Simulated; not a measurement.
# H2Co6, a composed functional: a self-consistent calculation at fixed positions

Program: an electronic-structure code (development build), plane waves with its own PAW datasets. The cell is a known structure type with other elements put in, at an estimated volume. It was generated, and needn't be a real material.

## Input

Lengths are in Å, energies in eV and positions fractional. Keys for the starting density, mixing and convergence are left out.

```yaml
crystal:
  lattice:
    - [4.818311, 0.0, 0.0]
    - [-2.409155, 4.172782, 0.0]
    - [0.0, 0.0, 3.866778]
  atoms:
    - { symbol: H, position: [0.3333, 0.6667, 0.25] }
    - { symbol: H, position: [0.6666, 0.3333, 0.75] }
    - { symbol: Co, position: [0.8373, 0.6746, 0.25] }
    - { symbol: Co, position: [0.1627, 0.8373, 0.75] }
    - { symbol: Co, position: [0.3254, 0.1627, 0.25] }
    - { symbol: Co, position: [0.1627, 0.3254, 0.75] }
    - { symbol: Co, position: [0.8373, 0.1627, 0.25] }
    - { symbol: Co, position: [0.6746, 0.8373, 0.75] }
kpoints:
  mp_grid: { grid: [4, 4, 5], shift: [0.0, 0.0, 0.0] }
magnetization:
  spin_polarized: false
scf:
  occupations: { method: gaussian, width: 0.2587 }
  lower_state_search: "off"
hamiltonian:
  pseudopotentials: { kind: paw }
  xc: { exchange: pbe, correlation: lda }
basis:
  ecutwfc: 420
```

## Result

- Free energy: -30957.8884 eV per cell, -3869.7361 eV per atom (its zero depends on the PAW datasets)
- Energy extrapolated to zero smearing: -30957.5917 eV per cell
- Valence electrons: 104
- k-points at the start of the run: 21
- Spin: not polarised

Electrons near each atom are the smooth valence density's integral over a sphere (radii in Å: H 0.66, Co 1.39). The spheres may overlap, only waves up to 11 Å⁻¹ are summed, and the values aren't ionic charges.

| Atom | Electrons |
|---|---|
| H 1 | 0.52 |
| H 2 | 0.52 |
| Co 3 | 16.94 |
| Co 4 | 16.94 |
| Co 5 | 16.94 |
| Co 6 | 16.94 |
| Co 7 | 16.94 |
| Co 8 | 16.94 |

Long-wave Fourier components of the smooth valence density, as its integral over the cell times exp(-iG·r), in electrons:

| h k l | d, Å | Re | Im |
|---|---|---|---|
| 0 1 0 | 4.173 | 16.2 | 0.00 |
| 1 -1 0 | 4.173 | 16.2 | 0.00 |
| 1 0 0 | 4.173 | 16.2 | 0.00 |
| 0 1 1 | 2.836 | -19.0 | 0.00 |
| 0 1 -1 | 2.836 | 19.0 | 0.00 |
| 1 0 1 | 2.836 | 19.0 | 0.00 |
| 1 0 -1 | 2.836 | -19.0 | 0.00 |
| 1 -1 1 | 2.836 | -19.0 | 0.00 |
| 1 -1 -1 | 2.836 | 19.0 | 0.00 |
| 1 1 0 | 2.409 | -21.0 | 0.00 |
| 1 -2 0 | 2.409 | -21.0 | 0.00 |
| 2 -1 0 | 2.409 | -21.0 | 0.00 |
| 0 2 0 | 2.086 | -30.2 | 0.00 |
| 2 -2 0 | 2.086 | -30.2 | 0.00 |

This state isn't known to be the ground state.
